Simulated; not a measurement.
# RbF3V, a composed functional: a self-consistent calculation at fixed positions

Program: an electronic-structure code (development build), plane waves with its own PAW datasets. The cell is strained, with displaced atoms. It was generated, and needn't be a real material.

## Input

Lengths are in Å, energies in eV and positions fractional. Keys for the starting density, mixing and convergence are left out.

```yaml
crystal:
  lattice:
    - [4.243022, 0.009606, 0.003014]
    - [0.009606, 4.283615, 0.011437]
    - [0.003014, 0.011437, 4.265985]
  atoms:
    - { symbol: Rb, position: [0.005993, 0.9947, 0.001292] }
    - { symbol: F, position: [0.494297, 0.516035, 0.017184] }
    - { symbol: F, position: [0.006822, 0.498897, 0.495814] }
    - { symbol: F, position: [0.503307, 0.993243, 0.505206] }
    - { symbol: V, position: [0.485602, 0.499787, 0.494794] }
kpoints:
  mp_grid: { grid: [4, 4, 4], shift: [0.0, 0.5, 0.0] }
magnetization:
  spin_polarized: false
scf:
  occupations: { method: fermi_dirac }
  lower_state_search: "off"
hamiltonian:
  pseudopotentials: { kind: paw }
  xc:
    exchange: { pbe: { weight: 1.0, kappa: 0.54, mu: 0.2315 } }
    correlation: pbesol
basis:
  ecutwfc: 420
```

## Result

- Free energy: -8621.1124 eV per cell, -1724.2225 eV per atom (its zero depends on the PAW datasets)
- Energy extrapolated to zero smearing: -8620.9864 eV per cell
- Valence electrons: 43
- k-points at the start of the run: 32
- Spin: not polarised

Electrons near each atom are the smooth valence density's integral over a sphere (radii in Å: Rb 1.40, F 0.96, V 1.40). The spheres may overlap, only waves up to 11 Å⁻¹ are summed, and the values aren't ionic charges.

| Atom | Electrons |
|---|---|
| Rb 1 | 7.46 |
| F 2 | 6.69 |
| F 3 | 6.70 |
| F 4 | 6.69 |
| V 5 | 12.12 |

Long-wave Fourier components of the smooth valence density, as its integral over the cell times exp(-iG·r), in electrons:

| h k l | d, Å | Re | Im |
|---|---|---|---|
| 0 1 0 | 4.284 | -10.4 | 1.04 |
| 0 0 1 | 4.266 | -10.5 | -1.02 |
| 1 0 0 | 4.243 | -10.4 | -1.50 |
| 0 1 1 | 3.031 | 7.20 | 1.68 |
| 1 1 0 | 3.021 | 7.03 | 0.48 |
| 0 1 -1 | 3.015 | 7.06 | -0.66 |
| 1 0 1 | 3.010 | 6.98 | 1.05 |
| 1 -1 0 | 3.008 | 6.95 | 1.83 |
| 1 0 -1 | 3.006 | 7.09 | 0.02 |
| 1 1 1 | 2.471 | 10.4 | -1.89 |
| 1 -1 -1 | 2.461 | 10.2 | 0.06 |
| 1 1 -1 | 2.460 | 10.3 | -0.24 |
| 1 -1 1 | 2.455 | 10.3 | -1.57 |
| 0 2 0 | 2.142 | 21.2 | -0.26 |

This state isn't known to be the ground state.
